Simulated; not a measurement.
# F6NaTlRh, r2SCAN: a self-consistent calculation at fixed positions

Program: an electronic-structure code (development build), plane waves with its own PAW datasets. The cell is a crystal's, with a point defect. It was generated, and needn't be a real material.

## Input

Lengths are in Å, energies in eV and positions fractional. Keys for the starting density, mixing and convergence are left out.

```yaml
crystal:
  lattice:
    - [0.069475, 4.280495, 4.420672]
    - [4.435036, -0.037879, 4.528025]
    - [4.313529, 4.266342, 0.083628]
  atoms:
    - { symbol: F, position: [0.784189, 0.239358, 0.22339] }
    - { symbol: F, position: [0.237237, 0.765553, 0.229395] }
    - { symbol: F, position: [0.241237, 0.760739, 0.756692] }
    - { symbol: F, position: [0.771556, 0.23226, 0.7631] }
    - { symbol: F, position: [0.219822, 0.241637, 0.776489] }
    - { symbol: F, position: [0.765483, 0.79733, 0.206351] }
    - { symbol: Na, position: [0.491043, 0.523907, 0.510743] }
    - { symbol: Tl, position: [0.254118, 0.255903, 0.254418] }
    - { symbol: Rh, position: [0.999235, 0.006174, 0.999108] }
kpoints:
  mp_grid: { grid: [4, 4, 4], shift: [0.0, 0.0, 0.0] }
magnetization:
  spin_polarized: false
scf:
  occupations: { method: fermi_dirac }
  lower_state_search: "off"
hamiltonian:
  pseudopotentials: { kind: paw }
  xc: r2scan
total_charge: 2
basis:
  ecutwfc: 500
```

## Result

- Free energy: -24222.8757 eV per cell, -2691.4306 eV per atom (its zero depends on the PAW datasets)
- Energy extrapolated to zero smearing: -24222.7191 eV per cell
- Valence electrons: 79
- k-points at the start of the run: 36
- Spin: not polarised

Electrons near each atom are the smooth valence density's integral over a sphere (radii in Å: F 0.96, Na 1.40, Tl 1.40, Rh 1.40). The spheres may overlap, only waves up to 11 Å⁻¹ are summed, and the values aren't ionic charges.

| Atom | Electrons |
|---|---|
| F 1 | 6.54 |
| F 2 | 6.55 |
| F 3 | 6.54 |
| F 4 | 6.57 |
| F 5 | 6.54 |
| F 6 | 6.56 |
| Na 7 | 8.30 |
| Tl 8 | 10.74 |
| Rh 9 | 15.96 |

Long-wave Fourier components of the smooth valence density, as its integral over the cell times exp(-iG·r), in electrons:

| h k l | d, Å | Re | Im |
|---|---|---|---|
| 0 1 0 | 5.128 | 10.1 | -9.30 |
| 1 1 1 | 5.068 | 10.0 | 10.5 |
| 1 0 0 | 4.966 | 10.5 | -10.1 |
| 0 0 1 | 4.943 | 11.0 | -8.61 |
| 1 1 0 | 4.429 | 24.3 | -0.91 |
| 0 1 1 | 4.336 | 23.5 | -2.70 |
| 1 0 1 | 4.292 | 23.7 | 1.61 |
| 1 2 1 | 3.168 | 13.8 | -1.90 |
| 0 1 -1 | 3.090 | 14.5 | 0.18 |
| 2 1 1 | 3.075 | 13.7 | -2.82 |
| 1 -1 0 | 3.069 | 13.4 | 4.99 |
| 1 0 -1 | 3.033 | 14.2 | 1.87 |
| 1 1 2 | 3.033 | 13.2 | -3.03 |
| 1 2 0 | 2.697 | 0.09 | 7.96 |

This state isn't known to be the ground state.
